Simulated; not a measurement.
# O10V4Li2, a composed functional: a self-consistent calculation at fixed positions

Program: an electronic-structure code (development build), plane waves with its own PAW datasets. The cell is strained, with displaced atoms. It was generated, and needn't be a real material.

## Input

Lengths are in Å, energies in eV and positions fractional. Keys for the starting density, mixing and convergence are left out.

```yaml
crystal:
  lattice:
    - [-11.34923565, -0.03410624, -0.0610665]
    - [-0.00524299, -5.21406892, 1.78769469]
    - [0.02480743, 5.26248528, 1.92084575]
  atoms:
    - { symbol: O, position: [0.86884937, 0.93569391, 0.03622065] }
    - { symbol: O, position: [0.1218644, 0.0799067, 0.96941939] }
    - { symbol: O, position: [0.38279206, 0.08541532, 0.97487151] }
    - { symbol: O, position: [0.62969767, 0.96086436, 0.04339696] }
    - { symbol: V, position: [0.6006851, 0.77090994, 0.16990932] }
    - { symbol: V, position: [0.38673655, 0.18358182, 0.79899321] }
    - { symbol: V, position: [0.10013874, 0.21802683, 0.81661386] }
    - { symbol: V, position: [0.90209377, 0.78174511, 0.20241955] }
    - { symbol: O, position: [0.91965463, 0.22717486, 0.74542314] }
    - { symbol: O, position: [0.06616544, 0.76375135, 0.27164898] }
    - { symbol: O, position: [0.42546331, 0.7739914, 0.23738918] }
    - { symbol: O, position: [0.57778867, 0.27089317, 0.80112355] }
    - { symbol: Li, position: [0.25028734, 0.86873728, 0.11516121] }
    - { symbol: Li, position: [0.74630207, 0.11837433, 0.91167135] }
    - { symbol: O, position: [0.76325938, 0.71781976, 0.27735032] }
    - { symbol: O, position: [0.25380124, 0.28985629, 0.72875843] }
kpoints:
  mp_grid: { grid: [2, 5, 5], shift: [0.5, 0.5, 0.0] }
magnetization:
  spin_polarized: false
scf:
  occupations: { method: fermi_dirac }
  lower_state_search: "off"
hamiltonian:
  pseudopotentials: { kind: paw }
  xc: { exchange: pbe, correlation: lda }
basis:
  ecutwfc: 420
```

## Result

- Free energy: -17926.4916 eV per cell, -1120.4057 eV per atom (its zero depends on the PAW datasets)
- Energy extrapolated to zero smearing: -17926.3909 eV per cell
- Valence electrons: 118
- k-points at the start of the run: 25
- Spin: not polarised

Electrons near each atom are the smooth valence density's integral over a sphere (radii in Å: O 0.95, V 1.40, Li 1.40). The spheres may overlap, only waves up to 11 Å⁻¹ are summed, and the values aren't ionic charges.

| Atom | Electrons |
|---|---|
| O 1 | 5.60 |
| O 2 | 5.81 |
| O 3 | 6.01 |
| O 4 | 5.64 |
| V 5 | 13.44 |
| V 6 | 14.59 |
| V 7 | 14.02 |
| V 8 | 13.92 |
| O 9 | 5.75 |
| O 10 | 5.79 |
| O 11 | 5.69 |
| O 12 | 5.73 |
| Li 13 | 2.75 |
| Li 14 | 2.88 |
| O 15 | 5.75 |
| O 16 | 5.79 |

Long-wave Fourier components of the smooth valence density, as its integral over the cell times exp(-iG·r), in electrons:

| h k l | d, Å | Re | Im |
|---|---|---|---|
| 1 0 0 | 11.349 | 0.99 | 0.31 |
| 2 0 0 | 5.674 | 9.26 | 1.86 |
| 0 1 -1 | 5.237 | -48.5 | -3.42 |
| 1 1 -1 | 4.765 | -16.5 | -0.39 |
| 1 -1 1 | 4.745 | 11.4 | 2.37 |
| 2 1 -1 | 3.859 | -11.3 | -2.77 |
| 2 -1 1 | 3.838 | -11.6 | -1.28 |
| 3 0 0 | 3.783 | 1.91 | 0.01 |
| 0 0 1 | 3.524 | 35.5 | -0.78 |
| 0 1 0 | 3.467 | 27.8 | -0.94 |
| 1 0 -1 | 3.377 | -24.2 | 1.94 |
| 1 0 1 | 3.354 | 18.0 | 0.61 |
| 1 -1 0 | 3.323 | 23.6 | -1.33 |
| 1 1 0 | 3.308 | -23.9 | -0.37 |

This state isn't known to be the ground state.
